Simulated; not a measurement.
# HgAg2I4, r2SCAN: a self-consistent calculation at fixed positions

Program: an electronic-structure code (development build), plane waves with its own PAW datasets. The cell is strained, with displaced atoms. It was generated, and needn't be a real material.

## Input

Lengths are in Å, energies in eV and positions fractional. Keys for the starting density, mixing and convergence are left out.

```yaml
crystal:
  lattice:
    - [-0.023579, 6.205313, 0.038846]
    - [6.278788, -0.023579, 0.066534]
    - [3.061076, 3.052024, -6.079061]
  atoms:
    - { symbol: Hg, position: [0.006948, 0.997918, 0.997262] }
    - { symbol: Ag, position: [0.51167, 0.492209, 0.994606] }
    - { symbol: I, position: [0.376997, 0.391829, 0.74227] }
    - { symbol: I, position: [0.603269, 0.115742, 0.261763] }
    - { symbol: I, position: [0.889067, 0.862348, 0.761995] }
    - { symbol: I, position: [0.13013, 0.638779, 0.256253] }
    - { symbol: Ag, position: [0.736697, 0.24118, 0.497054] }
kpoints:
  mp_grid: { grid: [3, 3, 3], shift: [0.0, 0.0, 0.5] }
magnetization:
  spin_polarized: false
scf:
  occupations: { method: fermi_dirac, width: 0.0763 }
  lower_state_search: "off"
hamiltonian:
  pseudopotentials: { kind: paw }
  xc: r2scan
basis:
  ecutwfc: 500
```

## Result

- Free energy: -59149.3687 eV per cell, -8449.9098 eV per atom (its zero depends on the PAW datasets)
- Energy extrapolated to zero smearing: -59149.3687 eV per cell
- Valence electrons: 126
- k-points at the start of the run: 14
- Spin: not polarised

Electrons near each atom are the smooth valence density's integral over a sphere (radii in Å: Hg 1.40, Ag 1.40, I 1.40). The spheres may overlap, only waves up to 11 Å⁻¹ are summed, and the values aren't ionic charges.

| Atom | Electrons |
|---|---|
| Hg 1 | 18.71 |
| Ag 2 | 18.16 |
| I 3 | 15.17 |
| I 4 | 15.19 |
| I 5 | 15.19 |
| I 6 | 15.15 |
| Ag 7 | 18.11 |

Long-wave Fourier components of the smooth valence density, as the integral over the cell of the density times exp(-iG·r), in electrons:

| h k l | d, Å | Re | Im |
|---|---|---|---|
| 0 0 1 | 6.130 | 16.3 | 0.53 |
| 0 1 0 | 5.637 | 1.04 | -13.9 |
| 1 0 0 | 5.565 | -1.79 | 14.4 |
| 0 1 1 | 5.540 | -0.32 | 13.9 |
| 1 0 1 | 5.508 | 2.95 | -13.1 |
| 1 -1 0 | 4.430 | 15.3 | -5.94 |
| 1 1 1 | 4.396 | 15.6 | -0.97 |
| 1 1 0 | 3.614 | 43.1 | 47.4 |
| 1 -1 1 | 3.601 | 43.4 | 44.9 |
| 1 -1 -1 | 3.580 | 44.5 | -49.1 |
| 1 1 2 | 3.532 | 38.1 | -42.3 |
| 0 1 -1 | 3.459 | 0.39 | 17.3 |
| 1 0 -1 | 3.433 | 3.07 | -14.1 |
| 1 0 2 | 3.393 | -3.25 | 17.0 |

This state isn't known to be the ground state.
